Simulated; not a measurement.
# Sr2N4H8, a composed functional: a self-consistent calculation at fixed positions

Program: an electronic-structure code (development build), plane waves with its own PAW datasets. The cell is a slab in vacuum. It was generated, and needn't be a real material.

## Input

Lengths are in Å, energies in eV and positions fractional. Keys for the starting density, mixing and convergence are left out.

```yaml
crystal:
  lattice:
    - [10.603219, 0.0, 0.0]
    - [1.437784, 5.348118, 0.0]
    - [0.0, 0.0, 12.092244]
  atoms:
    - { symbol: Sr, position: [0.063051, 0.959274, 0.032502] }
    - { symbol: Sr, position: [0.905165, 0.466952, 0.219879] }
    - { symbol: "N", position: [0.912813, 0.976315, 0.212886] }
    - { symbol: "N", position: [0.302047, 0.798752, 0.149836] }
    - { symbol: "N", position: [0.052724, 0.470805, 0.044949] }
    - { symbol: "N", position: [0.664867, 0.63088, 0.097963] }
    - { symbol: H, position: [0.708588, 0.786168, 0.058943] }
    - { symbol: H, position: [0.475476, 0.186368, 0.202629] }
    - { symbol: H, position: [0.708895, 0.468645, 0.05963] }
    - { symbol: H, position: [0.1602, 0.410985, 0.037393] }
    - { symbol: H, position: [0.255471, 0.655377, 0.194532] }
    - { symbol: H, position: [0.797521, 0.03468, 0.220812] }
    - { symbol: H, position: [0.255799, 0.966881, 0.198094] }
    - { symbol: H, position: [0.48664, 0.244592, 0.046749] }
kpoints:
  mp_grid: { grid: [2, 4, 1], shift: [0.5, 0.0, 0.0] }
magnetization:
  spin_polarized: false
scf:
  occupations: { method: gaussian, width: 0.0314 }
  lower_state_search: "off"
hamiltonian:
  pseudopotentials: { kind: paw }
  xc:
    exchange: { pbe: { weight: 1.0, kappa: 1.298, mu: 0.2419 } }
    correlation: pbe
basis:
  ecutwfc: 420
```

## Result

- Free energy: -8796.5834 eV per cell, -628.3274 eV per atom (its zero depends on the PAW datasets)
- Energy extrapolated to zero smearing: -8796.5762 eV per cell
- Valence electrons: 48
- k-points at the start of the run: 4
- Spin: not polarised

Electrons near each atom are the smooth valence density's integral over a sphere (radii in Å: Sr 1.40, N 1.02, H 0.66). The spheres may overlap, only waves up to 11 Å⁻¹ are summed, and the values aren't ionic charges.

| Atom | Electrons |
|---|---|
| Sr 1 | 7.97 |
| Sr 2 | 7.98 |
| N 3 | 4.66 |
| N 4 | 4.83 |
| N 5 | 4.74 |
| N 6 | 4.92 |
| H 7 | 0.74 |
| H 8 | 0.42 |
| H 9 | 0.99 |
| H 10 | 0.84 |
| H 11 | 0.76 |
| H 12 | 0.74 |
| H 13 | 0.85 |
| H 14 | 0.42 |

Long-wave Fourier components of the smooth valence density, as its integral over the cell times exp(-iG·r), in electrons:

| h k l | d, Å | Re | Im |
|---|---|---|---|
| 0 0 1 | 12.092 | 28.7 | -29.2 |
| 1 0 0 | 10.240 | 18.7 | 1.92 |
| 1 0 1 | 7.814 | 14.5 | -12.3 |
| 1 0 -1 | 7.814 | 6.18 | 7.94 |
| 0 0 2 | 6.046 | -0.31 | -23.9 |
| 0 1 0 | 5.348 | -1.69 | 7.47 |
| 1 1 0 | 5.344 | 3.00 | -8.24 |
| 1 0 2 | 5.206 | 0.48 | -10.6 |
| 1 0 -2 | 5.206 | 0.16 | -1.60 |
| 2 0 0 | 5.120 | 5.65 | 1.12 |
| 0 1 1 | 4.891 | 3.89 | 7.14 |
| 0 1 -1 | 4.891 | -5.46 | 3.87 |
| 1 1 1 | 4.888 | -3.50 | -6.78 |
| 1 1 -1 | 4.888 | 7.83 | -3.52 |

This state isn't known to be the ground state.
